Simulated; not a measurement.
# K2NiO2, r2SCAN +U: a self-consistent calculation at fixed positions

Program: an electronic-structure code (development build), plane waves with its own PAW datasets. The cell is strained, with displaced atoms. It was generated, and needn't be a real material.

## Input

Lengths are in Å, energies in eV and positions fractional. Keys for the starting density, mixing and convergence are left out.

```yaml
crystal:
  lattice:
    - [0.00113, 3.889631, 0.033248]
    - [3.868969, 0.00113, 0.021987]
    - [1.899344, 1.891387, -6.338532]
  atoms:
    - { symbol: K, position: [0.657697, 0.648878, 0.684164] }
    - { symbol: K, position: [0.354541, 0.346585, 0.306916] }
    - { symbol: Ni, position: [0.010934, 0.010979, 0.995906] }
    - { symbol: O, position: [0.866447, 0.864432, 0.269172] }
    - { symbol: O, position: [0.119135, 0.135533, 0.727214] }
kpoints:
  mp_grid: { grid: [5, 5, 3], shift: [0.5, 0.0, 0.0] }
magnetization:
  spin_polarized: true
scf:
  occupations: { method: fermi_dirac, width: 0.0355 }
hamiltonian:
  pseudopotentials: { kind: paw }
  xc: r2scan
  hubbard:
    projectors: all-electron-ortho-atomic
    sites: [{ species: Ni, l: d, u_eff: 3.21 }]
    double_counting: amf
basis:
  ecutwfc: 500
```

## Result

- Free energy: -10069.6082 eV per cell, -2013.9216 eV per atom (its zero depends on the PAW datasets)
- Energy extrapolated to zero smearing: -10069.6082 eV per cell
- Valence electrons: 48
- k-points at the start of the run: 38
- Spin: collinear
- Total spin moment of the cell: about 2.0 μB

Electrons near each atom are the smooth valence density's integral over a sphere (radii in Å: K 1.40, Ni 1.38, O 0.95). The spheres may overlap, only waves up to 11 Å⁻¹ are summed, and the values aren't ionic charges. The spin moments are the program's own, from other spheres that don't overlap.

| Atom | Electrons | Spin moment, μB |
|---|---|---|
| K 1 | 7.87 | 0.00 |
| K 2 | 7.87 | 0.00 |
| Ni 3 | 18.33 | 1.40 |
| O 4 | 5.66 | 0.21 |
| O 5 | 5.68 | 0.22 |

Eigenvalues of the Hubbard occupation matrices (spin up; spin down):

- Ni 3 3d: 0.86 1.00 1.00 1.00 1.00; 0.26 0.26 0.87 0.99 1.00

Long-wave Fourier components of the smooth valence density, as its integral over the cell times exp(-iG·r), in electrons:

| h k l | d, Å | Re | Im |
|---|---|---|---|
| 0 0 1 | 6.365 | 9.34 | 0.24 |
| 1 0 0 | 3.737 | 14.9 | -0.41 |
| 0 1 0 | 3.713 | 14.4 | -1.10 |
| 1 0 1 | 3.702 | 14.5 | -0.21 |
| 0 1 1 | 3.690 | 15.0 | -0.83 |
| 0 0 2 | 3.183 | -3.13 | 0.08 |
| 1 0 -1 | 2.892 | 15.5 | -2.11 |
| 0 1 -1 | 2.875 | 15.2 | -1.30 |
| 1 0 2 | 2.843 | 15.0 | -0.57 |
| 0 1 2 | 2.843 | 15.2 | 0.27 |
| 1 1 1 | 2.743 | 30.4 | -0.91 |
| 1 -1 0 | 2.742 | 30.5 | -0.09 |
| 1 1 0 | 2.538 | 8.72 | -1.64 |
| 1 -1 -1 | 2.522 | 8.37 | -0.08 |

This state isn't known to be the ground state.
